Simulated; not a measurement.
# Au3Ca3Pb3, r2SCAN: a self-consistent calculation at fixed positions

Program: an electronic-structure code (development build), plane waves with its own PAW datasets. The cell is a known structure type with other elements put in, then strained and with its atoms displaced. It was generated, and needn't be a real material.

## Input

Lengths are in Å, energies in eV and positions fractional. Keys for the starting density, mixing and convergence are left out.

```yaml
crystal:
  lattice:
    - [7.90768, 0.339182, -0.023963]
    - [-3.6601, 6.750136, 0.032826]
    - [-0.011861, 0.011914, 4.010003]
  atoms:
    - { symbol: Au, position: [0.331184, 0.667449, 0.983181] }
    - { symbol: Au, position: [0.665059, 0.330689, 0.998102] }
    - { symbol: Ca, position: [0.598082, 0.001247, 0.489937] }
    - { symbol: Ca, position: [0.394279, 0.390019, 0.50045] }
    - { symbol: Ca, position: [0.998281, 0.607922, 0.509465] }
    - { symbol: Pb, position: [0.257354, 0.001763, 0.001458] }
    - { symbol: Pb, position: [0.735777, 0.745321, 0.008257] }
    - { symbol: Pb, position: [0.001307, 0.259688, 0.01016] }
    - { symbol: Au, position: [0.99202, 0.994724, 0.503052] }
kpoints:
  mp_grid: { grid: [3, 3, 5], shift: [0.5, 0.0, 0.0] }
magnetization:
  spin_polarized: false
scf:
  occupations: { method: gaussian, width: 0.0853 }
  lower_state_search: "off"
hamiltonian:
  pseudopotentials: { kind: paw }
  xc: r2scan
basis:
  ecutwfc: 500
```

## Result

- Free energy: -80723.5645 eV per cell, -8969.2849 eV per atom (its zero depends on the PAW datasets)
- Energy extrapolated to zero smearing: -80723.5560 eV per cell
- Valence electrons: 129
- k-points at the start of the run: 23
- Spin: not polarised

Electrons near each atom are the smooth valence density's integral over a sphere (radii in Å: Au 1.40, Ca 1.40, Pb 1.40). The spheres may overlap, only waves up to 11 Å⁻¹ are summed, and the values aren't ionic charges.

| Atom | Electrons |
|---|---|
| Au 1 | 17.89 |
| Au 2 | 17.89 |
| Ca 3 | 8.44 |
| Ca 4 | 8.42 |
| Ca 5 | 8.43 |
| Pb 6 | 12.15 |
| Pb 7 | 12.14 |
| Pb 8 | 12.13 |
| Au 9 | 18.02 |

Long-wave Fourier components of the smooth valence density, as its integral over the cell times exp(-iG·r), in electrons:

| h k l | d, Å | Re | Im |
|---|---|---|---|
| 1 0 0 | 7.113 | 5.37 | 0.30 |
| 0 1 0 | 6.901 | 6.65 | 0.22 |
| 1 -1 0 | 6.609 | 5.54 | 0.11 |
| 1 1 0 | 4.130 | 23.2 | -3.72 |
| 0 0 1 | 4.010 | 22.7 | 0.78 |
| 2 -1 0 | 3.943 | 23.1 | 6.31 |
| 1 -2 0 | 3.834 | 23.8 | -5.21 |
| 2 0 0 | 3.557 | 1.09 | 0.43 |
| 1 0 -1 | 3.497 | -16.9 | -0.36 |
| 1 0 1 | 3.489 | -13.5 | -1.03 |
| 0 1 1 | 3.477 | -16.3 | -1.82 |
| 0 1 -1 | 3.458 | -13.4 | 0.69 |
| 0 2 0 | 3.450 | -0.40 | 1.00 |
| 1 -1 -1 | 3.441 | -14.9 | 1.61 |

This state isn't known to be the ground state.
